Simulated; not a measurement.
# Cr2O4, PBE: a self-consistent calculation at fixed positions

Program: an electronic-structure code (development build), plane waves with its own PAW datasets. The cell matches entry 9007540 of the Crystallography Open Database, at 1.047 times its volume per atom.

## Input

Lengths are in Å, energies in eV and positions fractional. Keys for the starting density, mixing and convergence are left out.

```yaml
crystal:
  lattice:
    - [4.488611, 0.0, 0.0]
    - [0.0, 4.488611, 0.0]
    - [0.0, 0.0, 2.96161]
  atoms:
    - { symbol: Cr, position: [0.0, 0.0, 0.0] }
    - { symbol: Cr, position: [0.5, 0.5, 0.5] }
    - { symbol: O, position: [0.301, 0.301, 0.0] }
    - { symbol: O, position: [0.199, 0.801, 0.5] }
    - { symbol: O, position: [0.699, 0.699, 0.0] }
    - { symbol: O, position: [0.801, 0.199, 0.5] }
kpoints:
  mp_grid: { grid: [4, 4, 6], shift: [0.5, 0.5, 0.0] }
magnetization:
  spin_polarized: false
scf:
  occupations: { method: fermi_dirac }
  lower_state_search: "off"
hamiltonian:
  pseudopotentials: { kind: paw }
  xc: pbe
basis:
  ecutwfc: 420
```

## Result

- Free energy: -9025.5048 eV per cell, -1504.2508 eV per atom (its zero depends on the PAW datasets)
- Energy extrapolated to zero smearing: -9025.3542 eV per cell
- Valence electrons: 52
- k-points at the start of the run: 12
- Spin: not polarised

Electrons near each atom are the smooth valence density's integral over a sphere (radii in Å: Cr 1.40, O 0.95). The spheres may overlap, only waves up to 11 Å⁻¹ are summed, and the values aren't ionic charges.

| Atom | Electrons |
|---|---|
| Cr 1 | 14.41 |
| Cr 2 | 14.41 |
| O 3 | 5.68 |
| O 4 | 5.68 |
| O 5 | 5.68 |
| O 6 | 5.68 |

Long-wave Fourier components of the smooth valence density, as its integral over the cell times exp(-iG·r), in electrons:

| h k l | d, Å | Re | Im |
|---|---|---|---|
| 1 1 0 | 3.174 | 20.8 | 0.00 |
| 1 -1 0 | 3.174 | 20.8 | 0.00 |
| 0 1 1 | 2.472 | 11.2 | 0.00 |
| 0 1 -1 | 2.472 | 11.2 | 0.00 |
| 1 0 1 | 2.472 | 11.2 | 0.00 |
| 1 0 -1 | 2.472 | 11.2 | 0.00 |
| 0 2 0 | 2.244 | 3.66 | 0.00 |
| 2 0 0 | 2.244 | 3.66 | 0.00 |
| 1 1 1 | 2.165 | -12.0 | 0.00 |
| 1 1 -1 | 2.165 | -12.0 | 0.00 |
| 1 -1 1 | 2.165 | 12.0 | 0.00 |
| 1 -1 -1 | 2.165 | 12.0 | 0.00 |
| 1 2 0 | 2.007 | 6.86 | 0.00 |
| 1 -2 0 | 2.007 | -6.86 | 0.00 |

This state isn't known to be the ground state.
